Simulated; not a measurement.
# Ir4As12, r2SCAN: a self-consistent calculation at fixed positions

Program: an electronic-structure code (development build), plane waves with its own PAW datasets. The cell is strained, with displaced atoms. It was generated, and needn't be a real material.

## Input

Lengths are in Å, energies in eV and positions fractional. Keys for the starting density, mixing and convergence are left out.

```yaml
crystal:
  lattice:
    - [-4.350099, 4.363998, 4.351738]
    - [4.43372, -4.340846, 4.412207]
    - [4.393039, 4.383785, -4.328585]
  atoms:
    - { symbol: Ir, position: [0.524112, 0.469856, 0.476332] }
    - { symbol: Ir, position: [0.010112, 0.011849, 0.507429] }
    - { symbol: Ir, position: [0.507633, 0.981335, 0.001669] }
    - { symbol: Ir, position: [0.018782, 0.504232, 0.988953] }
    - { symbol: As, position: [0.471785, 0.108453, 0.339227] }
    - { symbol: As, position: [0.819671, 0.18857, 0.677706] }
    - { symbol: As, position: [0.432561, 0.821953, 0.613142] }
    - { symbol: As, position: [0.176262, 0.82588, 0.325328] }
    - { symbol: As, position: [0.361225, 0.509545, 0.148444] }
    - { symbol: As, position: [0.650816, 0.806985, 0.149109] }
    - { symbol: As, position: [0.658451, 0.493954, 0.811915] }
    - { symbol: As, position: [0.341073, 0.197461, 0.864266] }
    - { symbol: As, position: [0.133172, 0.379658, 0.514808] }
    - { symbol: As, position: [0.124724, 0.637233, 0.782311] }
    - { symbol: As, position: [0.858338, 0.620744, 0.485717] }
    - { symbol: As, position: [0.877843, 0.390588, 0.224737] }
kpoints:
  mp_grid: { grid: [3, 3, 3], shift: [0.0, 0.0, 0.5] }
magnetization:
  spin_polarized: false
scf:
  occupations: { method: fermi_dirac }
  lower_state_search: "off"
hamiltonian:
  pseudopotentials: { kind: paw }
  xc: r2scan
basis:
  ecutwfc: 500
```

## Result

- Free energy: -106171.4074 eV per cell, -6635.7130 eV per atom (its zero depends on the PAW datasets)
- Energy extrapolated to zero smearing: -106171.3824 eV per cell
- Valence electrons: 248
- k-points at the start of the run: 14
- Spin: not polarised

Electrons near each atom are the smooth valence density's integral over a sphere (radii in Å: Ir 1.40, As 1.40). The spheres may overlap, only waves up to 11 Å⁻¹ are summed, and the values aren't ionic charges.

| Atom | Electrons |
|---|---|
| Ir 1 | 16.14 |
| Ir 2 | 15.93 |
| Ir 3 | 16.03 |
| Ir 4 | 16.42 |
| As 5 | 14.14 |
| As 6 | 14.17 |
| As 7 | 14.00 |
| As 8 | 14.29 |
| As 9 | 14.18 |
| As 10 | 14.18 |
| As 11 | 14.11 |
| As 12 | 14.00 |
| As 13 | 14.15 |
| As 14 | 14.42 |
| As 15 | 14.42 |
| As 16 | 14.25 |

Long-wave Fourier components of the smooth valence density, as its integral over the cell times exp(-iG·r), in electrons:

| h k l | d, Å | Re | Im |
|---|---|---|---|
| 0 1 0 | 6.278 | -28.6 | 3.14 |
| 0 0 1 | 6.243 | -21.2 | -2.21 |
| 1 0 0 | 6.207 | -8.25 | -6.47 |
| 1 -1 0 | 6.183 | -31.2 | -5.71 |
| 0 1 -1 | 6.175 | -17.3 | 6.20 |
| 1 0 -1 | 6.160 | -20.0 | -8.32 |
| 1 -1 -1 | 4.413 | -23.4 | 10.5 |
| 1 1 -1 | 4.381 | -40.8 | 2.09 |
| 1 -1 1 | 4.374 | -22.8 | 6.11 |
| 0 1 1 | 3.631 | 2.92 | -3.07 |
| 1 1 0 | 3.615 | -17.9 | -8.50 |
| 1 0 1 | 3.607 | -17.6 | 6.04 |
| 1 -2 0 | 3.601 | -7.46 | 10.6 |
| 0 2 -1 | 3.591 | -19.7 | 7.33 |

This state isn't known to be the ground state.
